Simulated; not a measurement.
# Lu2Si2Al, RPBE: a self-consistent calculation at fixed positions

Program: an electronic-structure code (development build), plane waves with its own PAW datasets. The cell is disordered. It was generated, and needn't be a real material.

## Input

Lengths are in Å, energies in eV and positions fractional. Keys for the starting density, mixing and convergence are left out.

```yaml
crystal:
  lattice:
    - [4.160751, 0.085382, 0.496652]
    - [-0.498082, 4.863052, -0.134196]
    - [-0.002845, -0.694332, 5.390284]
  atoms:
    - { symbol: Lu, position: [0.840389, 0.673624, 0.223033] }
    - { symbol: Lu, position: [0.273549, 0.642406, 0.684542] }
    - { symbol: Si, position: [0.531218, 0.168162, 0.39325] }
    - { symbol: Si, position: [0.232706, 0.124827, 0.045213] }
    - { symbol: Al, position: [0.732156, 0.251433, 0.80064] }
kpoints:
  mp_grid: { grid: [4, 4, 4], shift: [0.5, 0.0, 0.0] }
magnetization:
  spin_polarized: false
scf:
  occupations: { method: cold, width: 0.116 }
  lower_state_search: "off"
hamiltonian:
  pseudopotentials: { kind: paw }
  xc: rpbe
basis:
  ecutwfc: 420
```

## Result

- Free energy: -31307.6203 eV per cell, -6261.5241 eV per atom (its zero depends on the PAW datasets)
- Energy extrapolated to zero smearing: -31307.6180 eV per cell
- Valence electrons: 61
- k-points at the start of the run: 32
- Spin: not polarised

Electrons near each atom are the smooth valence density's integral over a sphere (radii in Å: Lu 1.40, Si 1.40, Al 1.40). The spheres may overlap, only waves up to 11 Å⁻¹ are summed, and the values aren't ionic charges.

| Atom | Electrons |
|---|---|
| Lu 1 | 22.90 |
| Lu 2 | 22.91 |
| Si 3 | 3.42 |
| Si 4 | 3.37 |
| Al 5 | 2.21 |

Long-wave Fourier components of the smooth valence density, as its integral over the cell times exp(-iG·r), in electrons:

| h k l | d, Å | Re | Im |
|---|---|---|---|
| 0 0 1 | 5.341 | -3.96 | -2.18 |
| 0 1 0 | 4.821 | -20.0 | 29.6 |
| 1 0 0 | 4.154 | 5.79 | -3.30 |
| 0 1 -1 | 3.871 | 1.11 | -0.12 |
| 1 0 1 | 3.456 | 35.2 | -3.02 |
| 0 1 1 | 3.344 | 6.07 | -6.06 |
| 1 -1 0 | 3.258 | -3.71 | -4.40 |
| 1 0 -1 | 3.127 | -26.0 | 19.3 |
| 1 1 0 | 3.046 | -2.82 | 10.5 |
| 1 -1 1 | 3.034 | -19.6 | -27.2 |
| 0 0 2 | 2.671 | -25.2 | -16.4 |
| 1 1 -1 | 2.666 | -2.65 | -32.6 |
| 1 1 1 | 2.627 | -14.0 | 24.4 |
| 1 -1 -1 | 2.583 | 30.2 | 10.5 |

This state isn't known to be the ground state.
